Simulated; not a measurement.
# RbF3Co, PBE +U: a self-consistent calculation at fixed positions

Program: an electronic-structure code (development build), plane waves with its own PAW datasets. The cell is a known structure type with other elements put in, then strained and with its atoms displaced. It was generated, and needn't be a real material.

## Input

Lengths are in Å, energies in eV and positions fractional. Keys for the starting density, mixing and convergence are left out.

```yaml
crystal:
  lattice:
    - [4.047781, -0.015915, -0.010214]
    - [-0.015915, 4.118681, 0.021257]
    - [-0.010214, 0.021257, 4.074251]
  atoms:
    - { symbol: Rb, position: [0.981367, 0.983388, 0.005975] }
    - { symbol: F, position: [0.966707, 0.543986, 0.464401] }
    - { symbol: F, position: [0.507708, 0.040068, 0.473993] }
    - { symbol: F, position: [0.491543, 0.525501, 0.996306] }
    - { symbol: Co, position: [0.500699, 0.528086, 0.574651] }
kpoints:
  mp_grid: { grid: [5, 5, 5], shift: [0.5, 0.5, 0.0] }
magnetization:
  spin_polarized: true
scf:
  occupations: { method: fermi_dirac }
hamiltonian:
  pseudopotentials: { kind: paw }
  xc: pbe
  hubbard:
    projectors: all-electron-ortho-atomic
    sites: [{ species: Co, l: d, u_eff: 6.45 }]
basis:
  ecutwfc: 420
```

## Result

- Free energy: -10819.2885 eV per cell, -2163.8577 eV per atom (its zero depends on the PAW datasets)
- Energy extrapolated to zero smearing: -10819.2885 eV per cell
- Valence electrons: 47
- k-points at the start of the run: 63
- Spin: collinear
- Total spin moment of the cell: about 3.0 μB

Electrons near each atom are the smooth valence density's integral over a sphere (radii in Å: Rb 1.40, F 0.96, Co 1.39). The spheres may overlap, only waves up to 11 Å⁻¹ are summed, and the values aren't ionic charges. The spin moments are the program's own, from other spheres that don't overlap.

| Atom | Electrons | Spin moment, μB |
|---|---|---|
| Rb 1 | 7.52 | 0.00 |
| F 2 | 6.74 | 0.05 |
| F 3 | 6.73 | 0.04 |
| F 4 | 6.82 | 0.05 |
| Co 5 | 16.89 | 2.41 |

Eigenvalues of the Hubbard occupation matrices (spin up; spin down):

- Co 5 3d: 0.99 1.00 1.00 1.00 1.00; 0.04 0.07 0.09 1.00 1.00

Long-wave Fourier components of the smooth valence density, as its integral over the cell times exp(-iG·r), in electrons:

| h k l | d, Å | Re | Im |
|---|---|---|---|
| 0 1 0 | 4.118 | -14.1 | 4.19 |
| 0 0 1 | 4.074 | -12.7 | 3.85 |
| 1 0 0 | 4.048 | -14.6 | 1.99 |
| 0 1 1 | 2.912 | 8.35 | -6.15 |
| 1 -1 0 | 2.898 | 11.2 | -0.34 |
| 0 1 -1 | 2.881 | 10.1 | 4.66 |
| 1 0 -1 | 2.879 | 9.24 | 4.84 |
| 1 1 0 | 2.876 | 10.6 | 0.06 |
| 1 0 1 | 2.864 | 9.80 | -7.30 |
| 1 -1 -1 | 2.374 | 8.02 | -4.10 |
| 1 1 1 | 2.353 | 8.08 | 6.81 |
| 1 -1 1 | 2.349 | 4.88 | 8.98 |
| 1 1 -1 | 2.345 | 5.62 | -6.44 |
| 0 2 0 | 2.059 | 22.2 | -8.45 |

This state isn't known to be the ground state.
